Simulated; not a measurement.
# Os4Se8, a composed functional: a self-consistent calculation at fixed positions

Program: an electronic-structure code (development build), plane waves with its own PAW datasets. The cell is a known structure type with other elements put in, at an estimated volume. It was generated, and needn't be a real material.

## Input

Lengths are in Å, energies in eV and positions fractional. Keys for the starting density, mixing and convergence are left out.

```yaml
crystal:
  lattice:
    - [5.875048, 0.0, 0.0]
    - [0.0, 5.875048, 0.0]
    - [0.0, 0.0, 5.875048]
  atoms:
    - { symbol: Os, position: [0.0, 0.0, 0.0] }
    - { symbol: Os, position: [0.5, 0.0, 0.5] }
    - { symbol: Os, position: [0.5, 0.5, 0.0] }
    - { symbol: Os, position: [0.0, 0.5, 0.5] }
    - { symbol: Se, position: [0.38616, 0.38616, 0.38616] }
    - { symbol: Se, position: [0.11384, 0.61384, 0.88616] }
    - { symbol: Se, position: [0.88616, 0.11384, 0.61384] }
    - { symbol: Se, position: [0.61384, 0.88616, 0.11384] }
    - { symbol: Se, position: [0.61384, 0.61384, 0.61384] }
    - { symbol: Se, position: [0.88616, 0.38616, 0.11384] }
    - { symbol: Se, position: [0.11384, 0.88616, 0.38616] }
    - { symbol: Se, position: [0.38616, 0.11384, 0.88616] }
kpoints:
  mp_grid: { grid: [3, 3, 3], shift: [0.0, 0.0, 0.0] }
magnetization:
  spin_polarized: false
scf:
  occupations: { method: fermi_dirac, width: 0.0187 }
  lower_state_search: "off"
hamiltonian:
  pseudopotentials: { kind: paw }
  xc: { exchange: { rpw86: 0.47, pbe: 0.53 }, correlation: pbesol }
basis:
  ecutwfc: 420
```

## Result

- Free energy: -89669.8412 eV per cell, -7472.4868 eV per atom (its zero depends on the PAW datasets)
- Energy extrapolated to zero smearing: -89669.8412 eV per cell
- Valence electrons: 192
- k-points at the start of the run: 4
- Spin: not polarised

Electrons near each atom are the smooth valence density's integral over a sphere (radii in Å: Os 1.40, Se 1.40). The spheres may overlap, only waves up to 11 Å⁻¹ are summed, and the values aren't ionic charges.

| Atom | Electrons |
|---|---|
| Os 1 | 15.18 |
| Os 2 | 15.18 |
| Os 3 | 15.18 |
| Os 4 | 15.18 |
| Se 5 | 15.46 |
| Se 6 | 15.46 |
| Se 7 | 15.46 |
| Se 8 | 15.46 |
| Se 9 | 15.46 |
| Se 10 | 15.46 |
| Se 11 | 15.46 |
| Se 12 | 15.46 |

Long-wave Fourier components of the smooth valence density, as the integral over the cell of the density times exp(-iG·r), in electrons:

| h k l | d, Å | Re | Im |
|---|---|---|---|
| 1 1 1 | 3.392 | 0.93 | 0.00 |
| 1 1 -1 | 3.392 | 0.93 | 0.00 |
| 1 -1 1 | 3.392 | 0.93 | 0.00 |
| 1 -1 -1 | 3.392 | 0.93 | 0.00 |
| 0 0 2 | 2.938 | 47.8 | 0.00 |
| 0 2 0 | 2.938 | 47.8 | 0.00 |
| 2 0 0 | 2.938 | 47.8 | 0.00 |
| 0 2 1 | 2.627 | 51.3 | 0.00 |
| 0 2 -1 | 2.627 | -51.3 | 0.00 |
| 1 0 2 | 2.627 | 51.3 | 0.00 |
| 1 0 -2 | 2.627 | -51.3 | 0.00 |
| 2 1 0 | 2.627 | 51.3 | 0.00 |
| 2 -1 0 | 2.627 | -51.3 | 0.00 |
| 1 2 1 | 2.398 | -36.2 | 0.00 |

This state isn't known to be the ground state.
